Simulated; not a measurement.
# Al8Cu4Mg4, a composed functional: a self-consistent calculation at fixed positions

Program: an electronic-structure code (development build), plane waves with its own PAW datasets. The cell is a slab in vacuum. It was generated, and needn't be a real material.

## Input

Lengths are in Å, energies in eV and positions fractional. Keys for the starting density, mixing and convergence are left out.

```yaml
crystal:
  lattice:
    - [6.930936, 0.0, 0.0]
    - [0.26551, 4.168511, 0.0]
    - [0.0, 0.0, 25.86138365]
  atoms:
    - { symbol: Al, position: [0.964761, 0.396475, 0.33582436] }
    - { symbol: Al, position: [0.948018, 0.864858, 0.499731] }
    - { symbol: Al, position: [0.43951, 0.87494, 0.40777702] }
    - { symbol: Al, position: [0.486499, 0.291262, 0.59423143] }
    - { symbol: Al, position: [0.049998, 0.835463, 0.40121166] }
    - { symbol: Al, position: [0.075529, 0.341068, 0.58741317] }
    - { symbol: Al, position: [0.574634, 0.407162, 0.32867538] }
    - { symbol: Al, position: [0.536155, 0.818354, 0.51472863] }
    - { symbol: Cu, position: [0.769122, 0.908812, 0.36010016] }
    - { symbol: Cu, position: [0.725959, 0.355162, 0.52665791] }
    - { symbol: Cu, position: [0.246015, 0.393116, 0.37801387] }
    - { symbol: Cu, position: [0.28577, 0.847293, 0.5679626] }
    - { symbol: Mg, position: [0.764339, 0.404178, 0.44076416] }
    - { symbol: Mg, position: [0.779175, 0.86815, 0.61900901] }
    - { symbol: Mg, position: [0.274527, 0.313242, 0.48446772] }
    - { symbol: Mg, position: [0.277522, 0.788072, 0.67132462] }
kpoints:
  mp_grid: { grid: [3, 4, 1], shift: [0.0, 0.5, 0.0] }
magnetization:
  spin_polarized: false
scf:
  occupations: { method: gaussian, width: 0.1351 }
  lower_state_search: "off"
hamiltonian:
  pseudopotentials: { kind: paw }
  xc: { exchange: b88, correlation: pbe }
efield:
  axis: 3
  dipole_correction: true
basis:
  ecutwfc: 420
```

## Result

- Free energy: -38556.0948 eV per cell, -2409.7559 eV per atom (its zero depends on the PAW datasets)
- Energy extrapolated to zero smearing: -38556.0686 eV per cell
- Valence electrons: 140
- k-points at the start of the run: 6
- Spin: not polarised

Electrons near each atom are the smooth valence density's integral over a sphere (radii in Å: Al 1.40, Cu 1.40, Mg 1.40). The spheres may overlap, only waves up to 11 Å⁻¹ are summed, and the values aren't ionic charges.

| Atom | Electrons |
|---|---|
| Al 1 | 2.18 |
| Al 2 | 2.02 |
| Al 3 | 2.07 |
| Al 4 | 2.10 |
| Al 5 | 2.37 |
| Al 6 | 1.94 |
| Al 7 | 1.90 |
| Al 8 | 2.37 |
| Cu 9 | 18.77 |
| Cu 10 | 18.83 |
| Cu 11 | 18.81 |
| Cu 12 | 18.79 |
| Mg 13 | 9.10 |
| Mg 14 | 8.79 |
| Mg 15 | 8.90 |
| Mg 16 | 8.70 |

Long-wave Fourier components of the smooth valence density, as its integral over the cell times exp(-iG·r), in electrons:

| h k l | d, Å | Re | Im |
|---|---|---|---|
| 0 0 1 | 25.861 | -111 | -10.8 |
| 0 0 2 | 12.931 | 46.2 | 11.8 |
| 0 0 3 | 8.620 | 10.9 | 0.07 |
| 1 0 0 | 6.917 | -4.65 | 0.19 |
| 1 0 1 | 6.682 | 15.5 | -6.58 |
| 1 0 -1 | 6.682 | -5.91 | 3.63 |
| 0 0 4 | 6.465 | -30.1 | -19.4 |
| 1 0 2 | 6.099 | -15.8 | 11.3 |
| 1 0 -2 | 6.099 | 5.17 | -3.34 |
| 1 0 3 | 5.395 | 7.01 | -11.8 |
| 1 0 -3 | 5.395 | 5.15 | 0.56 |
| 0 0 5 | 5.172 | 14.8 | 35.1 |
| 1 0 4 | 4.723 | 0.10 | 10.3 |
| 1 0 -4 | 4.723 | -12.1 | 2.77 |

This state isn't known to be the ground state.
